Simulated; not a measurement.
# Mg4Si2C2Ni2Sb2, r2SCAN +U: a self-consistent calculation at fixed positions

Program: an electronic-structure code (development build), plane waves with its own PAW datasets. The cell is a stack of two films. It was generated, and needn't be a real material.

## Input

Lengths are in Å, energies in eV and positions fractional. Keys for the starting density, mixing and convergence are left out.

```yaml
crystal:
  lattice:
    - [4.168076, -0.047269, -0.128057]
    - [2.043102, 3.568102, -0.184868]
    - [-0.447271, -0.487351, 14.496306]
  atoms:
    - { symbol: Mg, position: [0.364536, 0.910846, 0.200683] }
    - { symbol: Mg, position: [0.709667, 0.260433, 0.485982] }
    - { symbol: Mg, position: [0.683637, 0.299356, 0.082155] }
    - { symbol: Mg, position: [0.035597, 0.604241, 0.375601] }
    - { symbol: Si, position: [0.021551, 0.574336, 0.147214] }
    - { symbol: Si, position: [0.37621, 0.899883, 0.415921] }
    - { symbol: C, position: [0.13336, 0.02684, 0.7353] }
    - { symbol: C, position: [0.808063, 0.770955, 0.927799] }
    - { symbol: Ni, position: [0.499343, 0.289362, 0.691481] }
    - { symbol: Ni, position: [0.108378, 0.030241, 0.884838] }
    - { symbol: Sb, position: [0.794551, 0.674178, 0.6446] }
    - { symbol: Sb, position: [0.447084, 0.382896, 0.837148] }
kpoints:
  mp_grid: { grid: [5, 5, 2], shift: [0.5, 0.0, 0.0] }
magnetization:
  spin_polarized: false
scf:
  occupations: { method: fermi_dirac }
  lower_state_search: "off"
hamiltonian:
  pseudopotentials: { kind: paw }
  xc: r2scan
  hubbard: { projectors: atomic, sites: [{ species: Ni, l: d, u_eff: 6.13 }] }
basis:
  ecutwfc: 500
```

## Result

- Free energy: -34160.9857 eV per cell, -2846.7488 eV per atom (its zero depends on the PAW datasets)
- Energy extrapolated to zero smearing: -34160.9116 eV per cell
- Valence electrons: 122
- k-points at the start of the run: 26
- Spin: not polarised

Electrons near each atom are the smooth valence density's integral over a sphere (radii in Å: Mg 1.40, Si 1.40, C 1.06, Ni 1.38, Sb 1.40). The spheres may overlap, only waves up to 11 Å⁻¹ are summed, and the values aren't ionic charges.

| Atom | Electrons |
|---|---|
| Mg 1 | 9.13 |
| Mg 2 | 9.10 |
| Mg 3 | 9.05 |
| Mg 4 | 9.22 |
| Si 5 | 3.50 |
| Si 6 | 3.55 |
| C 7 | 3.29 |
| C 8 | 3.20 |
| Ni 9 | 18.41 |
| Ni 10 | 17.95 |
| Sb 11 | 13.19 |
| Sb 12 | 13.38 |

Eigenvalues of the Hubbard occupation matrices (for one spin):

- Ni 9 3d: 0.90 0.92 0.92 0.96 0.97
- Ni 10 3d: 0.88 0.89 0.92 0.97 0.97

Long-wave Fourier components of the smooth valence density, as its integral over the cell times exp(-iG·r), in electrons:

| h k l | d, Å | Re | Im |
|---|---|---|---|
| 0 0 1 | 14.450 | 2.51 | 31.0 |
| 0 0 2 | 7.225 | -14.2 | 3.86 |
| 0 0 3 | 4.817 | -5.35 | -3.47 |
| 1 0 0 | 3.640 | -9.46 | 3.05 |
| 0 0 4 | 3.613 | -30.0 | 24.4 |
| 0 1 0 | 3.585 | -0.77 | -17.0 |
| 1 1 0 | 3.559 | 14.4 | 8.69 |
| 1 0 -1 | 3.547 | 3.50 | -3.68 |
| 0 1 -1 | 3.536 | -3.36 | -3.50 |
| 1 1 -1 | 3.528 | 26.4 | -19.4 |
| 1 0 1 | 3.513 | 1.43 | -22.4 |
| 0 1 1 | 3.425 | 30.7 | -5.57 |
| 1 1 1 | 3.388 | 0.93 | -4.09 |
| 1 1 -2 | 3.310 | 5.76 | -15.5 |

This state isn't known to be the ground state.
